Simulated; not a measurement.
# I4K4, PBEsol: a self-consistent calculation at fixed positions

Program: an electronic-structure code (development build), plane waves with its own PAW datasets. The cell is a known structure type with other elements put in, then strained and with its atoms displaced. It was generated, and needn't be a real material.

## Input

Lengths are in Å, energies in eV and positions fractional. Keys for the starting density, mixing and convergence are left out.

```yaml
crystal:
  lattice:
    - [5.913641, 0.03281, -0.032492]
    - [-2.928406, 5.101723, 0.024327]
    - [-0.070903, 0.020363, 12.949321]
  atoms:
    - { symbol: I, position: [0.319592, 0.679654, 0.648505] }
    - { symbol: I, position: [0.697978, 0.355166, 0.140354] }
    - { symbol: I, position: [0.356677, 0.669608, 0.859474] }
    - { symbol: I, position: [0.656419, 0.330508, 0.383139] }
    - { symbol: K, position: [0.381928, 0.702945, 0.240516] }
    - { symbol: K, position: [0.6459, 0.330845, 0.754411] }
    - { symbol: K, position: [0.025413, 0.03346, 0.999399] }
    - { symbol: K, position: [0.000425, 0.028666, 0.502906] }
kpoints:
  mp_grid: { grid: [4, 4, 2], shift: [0.0, 0.5, 0.0] }
magnetization:
  spin_polarized: false
scf:
  occupations: { method: fermi_dirac }
  lower_state_search: "off"
hamiltonian:
  pseudopotentials: { kind: paw }
  xc: pbesol
basis:
  ecutwfc: 420
```

## Result

- Free energy: -35800.7420 eV per cell, -4475.0928 eV per atom (its zero depends on the PAW datasets)
- Energy extrapolated to zero smearing: -35800.7371 eV per cell
- Valence electrons: 104
- k-points at the start of the run: 16
- Spin: not polarised

Electrons near each atom are the smooth valence density's integral over a sphere (radii in Å: I 1.40, K 1.40). The spheres may overlap, only waves up to 11 Å⁻¹ are summed, and the values aren't ionic charges.

| Atom | Electrons |
|---|---|
| I 1 | 15.20 |
| I 2 | 15.13 |
| I 3 | 15.20 |
| I 4 | 15.12 |
| K 5 | 7.78 |
| K 6 | 7.79 |
| K 7 | 7.78 |
| K 8 | 7.78 |

Long-wave Fourier components of the smooth valence density, as its integral over the cell times exp(-iG·r), in electrons:

| h k l | d, Å | Re | Im |
|---|---|---|---|
| 0 0 1 | 12.949 | -0.38 | 2.37 |
| 0 0 2 | 6.474 | -8.17 | -0.16 |
| 1 0 0 | 5.145 | -22.8 | 0.96 |
| 0 1 0 | 5.118 | -20.2 | -0.50 |
| 1 -1 0 | 5.096 | -20.7 | 1.05 |
| 1 0 -1 | 4.795 | -25.6 | 0.94 |
| 1 0 1 | 4.768 | 26.3 | -2.50 |
| 0 1 1 | 4.765 | -24.5 | 2.22 |
| 1 -1 -1 | 4.760 | 24.4 | 3.55 |
| 0 1 -1 | 4.754 | 21.7 | 2.36 |
| 1 -1 1 | 4.724 | -21.2 | 2.21 |
| 0 0 3 | 4.316 | -4.62 | -5.77 |
| 1 0 -2 | 4.044 | 24.5 | 7.61 |
| 1 -1 -2 | 4.026 | 21.6 | -6.61 |

This state isn't known to be the ground state.
